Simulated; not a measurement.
# F4ICl3Sn4, r2SCAN: a self-consistent calculation at fixed positions

Program: an electronic-structure code (development build), plane waves with its own PAW datasets. The cell is a crystal's, with a point defect. It was generated, and needn't be a real material.

## Input

Lengths are in Å, energies in eV and positions fractional. Keys for the starting density, mixing and convergence are left out.

```yaml
crystal:
  lattice:
    - [6.335584, -0.15214, -0.071169]
    - [-0.108406, 4.454077, 0.021364]
    - [-0.117755, 0.049609, 10.312186]
  atoms:
    - { symbol: F, position: [0.398652, 0.256175, 0.519662] }
    - { symbol: F, position: [0.128863, 0.76723, 0.027282] }
    - { symbol: F, position: [0.883815, 0.260154, 0.965276] }
    - { symbol: F, position: [0.606668, 0.739789, 0.485654] }
    - { symbol: I, position: [0.412444, 0.256671, 0.871011] }
    - { symbol: Cl, position: [0.091228, 0.750537, 0.355462] }
    - { symbol: Cl, position: [0.917501, 0.228526, 0.629388] }
    - { symbol: Cl, position: [0.607754, 0.77559, 0.140672] }
    - { symbol: Sn, position: [0.235835, 0.238065, 0.087542] }
    - { symbol: Sn, position: [0.285449, 0.730766, 0.572103] }
    - { symbol: Sn, position: [0.710986, 0.262142, 0.403506] }
    - { symbol: Sn, position: [0.760867, 0.737584, 0.919827] }
kpoints:
  mp_grid: { grid: [3, 4, 2], shift: [0.5, 0.5, 0.5] }
magnetization:
  spin_polarized: false
scf:
  occupations: { method: fermi_dirac }
  lower_state_search: "off"
hamiltonian:
  pseudopotentials: { kind: paw }
  xc: r2scan
basis:
  ecutwfc: 500
```

## Result

- Free energy: -38179.6772 eV per cell, -3181.6398 eV per atom (its zero depends on the PAW datasets)
- Energy extrapolated to zero smearing: -38179.6772 eV per cell
- Valence electrons: 122
- k-points at the start of the run: 12
- Spin: not polarised

Electrons near each atom are the smooth valence density's integral over a sphere (radii in Å: F 0.96, I 1.40, Cl 1.28, Sn 1.40). The spheres may overlap, only waves up to 11 Å⁻¹ are summed, and the values aren't ionic charges.

| Atom | Electrons |
|---|---|
| F 1 | 6.71 |
| F 2 | 6.70 |
| F 3 | 6.70 |
| F 4 | 6.71 |
| I 5 | 15.26 |
| Cl 6 | 6.21 |
| Cl 7 | 6.18 |
| Cl 8 | 6.23 |
| Sn 9 | 12.07 |
| Sn 10 | 11.95 |
| Sn 11 | 11.84 |
| Sn 12 | 11.96 |

Long-wave Fourier components of the smooth valence density, as its integral over the cell times exp(-iG·r), in electrons:

| h k l | d, Å | Re | Im |
|---|---|---|---|
| 0 0 1 | 10.310 | 6.63 | 4.46 |
| 1 0 0 | 6.329 | -11.6 | -4.55 |
| 1 0 -1 | 5.448 | 5.59 | 2.78 |
| 1 0 1 | 5.341 | 10.4 | -7.32 |
| 0 0 2 | 5.155 | 42.7 | 9.46 |
| 0 1 0 | 4.450 | -1.46 | -8.03 |
| 0 1 1 | 4.099 | 5.99 | -7.34 |
| 0 1 -1 | 4.073 | -1.55 | -4.24 |
| 1 0 -2 | 4.041 | 21.3 | 5.26 |
| 1 0 2 | 3.954 | -26.6 | -8.76 |
| 1 -1 0 | 3.726 | 5.33 | -7.14 |
| 1 1 0 | 3.561 | -2.26 | 5.42 |
| 1 -1 -1 | 3.527 | 22.1 | -10.5 |
| 1 -1 1 | 3.481 | 24.0 | -2.10 |

This state isn't known to be the ground state.
